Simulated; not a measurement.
# Ni2F4Li2Mn2O4, PBE: a self-consistent calculation at fixed positions

Program: an electronic-structure code (development build), plane waves with its own PAW datasets. The cell is a stack of two films. It was generated, and needn't be a real material.

## Input

Lengths are in Å, energies in eV and positions fractional. Keys for the starting density, mixing and convergence are left out.

```yaml
crystal:
  lattice:
    - [4.709436, 0.0116, -0.181949]
    - [-0.007425, -3.040024, 0.05256]
    - [-0.432328, -0.195096, 11.330946]
  atoms:
    - { symbol: Ni, position: [0.659359, 0.906041, 0.412405] }
    - { symbol: Ni, position: [0.157116, 0.408534, 0.176278] }
    - { symbol: F, position: [0.980144, 0.945306, 0.088231] }
    - { symbol: F, position: [0.870109, 0.357984, 0.320849] }
    - { symbol: F, position: [0.357031, 0.881367, 0.260258] }
    - { symbol: F, position: [0.467632, 0.369742, 0.04886] }
    - { symbol: Li, position: [0.101218, 0.619941, 0.530358] }
    - { symbol: Li, position: [0.567506, 0.158578, 0.895553] }
    - { symbol: Mn, position: [0.094831, 0.605805, 0.78575] }
    - { symbol: Mn, position: [0.586003, 0.10583, 0.637356] }
    - { symbol: O, position: [0.632136, 0.614927, 0.547797] }
    - { symbol: O, position: [0.110171, 0.145472, 0.897988] }
    - { symbol: O, position: [0.609185, 0.63797, 0.772829] }
    - { symbol: O, position: [0.094066, 0.083868, 0.672606] }
kpoints:
  mp_grid: { grid: [4, 6, 2], shift: [0.0, 0.5, 0.0] }
magnetization:
  spin_polarized: false
scf:
  occupations: { method: fermi_dirac }
  lower_state_search: "off"
hamiltonian:
  pseudopotentials: { kind: paw }
  xc: pbe
basis:
  ecutwfc: 420
```

## Result

- Free energy: -25385.5140 eV per cell, -1813.2510 eV per atom (its zero depends on the PAW datasets)
- Energy extrapolated to zero smearing: -25385.2325 eV per cell
- Valence electrons: 124
- k-points at the start of the run: 24
- Spin: not polarised

Electrons near each atom are the smooth valence density's integral over a sphere (radii in Å: Ni 1.38, F 0.96, Li 1.40, Mn 1.40, O 0.95). The spheres may overlap, only waves up to 11 Å⁻¹ are summed, and the values aren't ionic charges.

| Atom | Electrons |
|---|---|
| Ni 1 | 17.85 |
| Ni 2 | 17.53 |
| F 3 | 6.63 |
| F 4 | 6.65 |
| F 5 | 6.68 |
| F 6 | 6.60 |
| Li 7 | 2.73 |
| Li 8 | 3.11 |
| Mn 9 | 14.89 |
| Mn 10 | 15.04 |
| O 11 | 5.78 |
| O 12 | 5.50 |
| O 13 | 5.57 |
| O 14 | 5.62 |

Long-wave Fourier components of the smooth valence density, as its integral over the cell times exp(-iG·r), in electrons:

| h k l | d, Å | Re | Im |
|---|---|---|---|
| 0 0 1 | 11.301 | -7.50 | -0.01 |
| 0 0 2 | 5.650 | -17.9 | -8.94 |
| 1 0 0 | 4.699 | 0.61 | -0.55 |
| 1 0 -1 | 4.462 | 22.0 | -25.0 |
| 1 0 1 | 4.226 | 14.6 | -29.3 |
| 0 0 3 | 3.767 | -4.93 | -12.1 |
| 1 0 -2 | 3.757 | -1.62 | 19.0 |
| 1 0 2 | 3.484 | -29.5 | 18.1 |
| 1 0 -3 | 3.055 | -27.8 | 21.6 |
| 0 1 0 | 3.039 | 2.07 | -2.21 |
| 0 1 1 | 2.960 | -18.1 | -9.68 |
| 0 1 -1 | 2.910 | -10.7 | -12.7 |
| 1 0 3 | 2.835 | -4.48 | 14.3 |
| 0 0 4 | 2.825 | -12.4 | 2.29 |

This state isn't known to be the ground state.
